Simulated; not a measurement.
# O6Li4Si2, PBEsol: a self-consistent calculation at fixed positions

Program: an electronic-structure code (development build), plane waves with its own PAW datasets. The cell is strained, with displaced atoms. It was generated, and needn't be a real material.

## Input

Lengths are in Å, energies in eV and positions fractional. Keys for the starting density, mixing and convergence are left out.

```yaml
crystal:
  lattice:
    - [0.089517, 5.597067, -0.072814]
    - [4.697923, -2.72088, 0.014466]
    - [0.021918, 0.063097, -4.924633]
  atoms:
    - { symbol: O, position: [0.446439, 0.275988, 0.551187] }
    - { symbol: O, position: [0.545601, 0.72978, 0.052167] }
    - { symbol: O, position: [0.182767, 0.725125, 0.545553] }
    - { symbol: O, position: [0.827092, 0.270825, 0.054635] }
    - { symbol: O, position: [0.115036, 0.007077, 0.145159] }
    - { symbol: O, position: [0.906711, 0.008435, 0.638042] }
    - { symbol: Li, position: [0.477402, 0.318339, 0.019228] }
    - { symbol: Li, position: [0.513955, 0.679723, 0.493795] }
    - { symbol: Li, position: [0.166783, 0.677792, 0.99547] }
    - { symbol: Li, position: [0.8539, 0.32445, 0.505239] }
    - { symbol: Si, position: [0.155565, 0.998808, 0.469971] }
    - { symbol: Si, position: [0.836103, 0.006374, 0.982081] }
kpoints:
  mp_grid: { grid: [4, 4, 4], shift: [0.5, 0.0, 0.5] }
magnetization:
  spin_polarized: false
scf:
  occupations: { method: cold, width: 0.0168 }
  lower_state_search: "off"
hamiltonian:
  pseudopotentials: { kind: paw }
  xc: pbesol
basis:
  ecutwfc: 420
```

## Result

- Free energy: -5434.3312 eV per cell, -452.8609 eV per atom (its zero depends on the PAW datasets)
- Energy extrapolated to zero smearing: -5434.3312 eV per cell
- Valence electrons: 56
- k-points at the start of the run: 32
- Spin: not polarised

Electrons near each atom are the smooth valence density's integral over a sphere (radii in Å: O 0.95, Li 1.40, Si 1.40). The spheres may overlap, only waves up to 11 Å⁻¹ are summed, and the values aren't ionic charges.

| Atom | Electrons |
|---|---|
| O 1 | 5.76 |
| O 2 | 5.79 |
| O 3 | 5.80 |
| O 4 | 5.88 |
| O 5 | 5.92 |
| O 6 | 5.93 |
| Li 7 | 3.04 |
| Li 8 | 3.07 |
| Li 9 | 3.03 |
| Li 10 | 3.04 |
| Si 11 | 7.34 |
| Si 12 | 7.08 |

Long-wave Fourier components of the smooth valence density, as the integral over the cell of the density times exp(-iG·r), in electrons:

| h k l | d, Å | Re | Im |
|---|---|---|---|
| 0 0 1 | 4.923 | -0.35 | -0.88 |
| 1 0 0 | 4.887 | 3.15 | -1.28 |
| 1 -1 0 | 4.751 | 2.92 | 0.89 |
| 0 1 0 | 4.741 | 7.89 | -0.60 |
| 1 0 1 | 3.516 | -1.70 | 6.60 |
| 1 -1 1 | 3.449 | -1.73 | 5.85 |
| 0 1 1 | 3.429 | 0.19 | -0.32 |
| 1 0 -1 | 3.423 | 0.73 | 5.67 |
| 0 1 -1 | 3.401 | 0.22 | 0.12 |
| 1 -1 -1 | 3.389 | 0.86 | 5.81 |
| 2 -1 0 | 2.797 | -15.2 | -0.04 |
| 1 1 0 | 2.790 | 16.3 | -1.05 |
| 1 -2 0 | 2.714 | 15.9 | 0.72 |
| 0 0 2 | 2.462 | 18.4 | -17.0 |

This state isn't known to be the ground state.
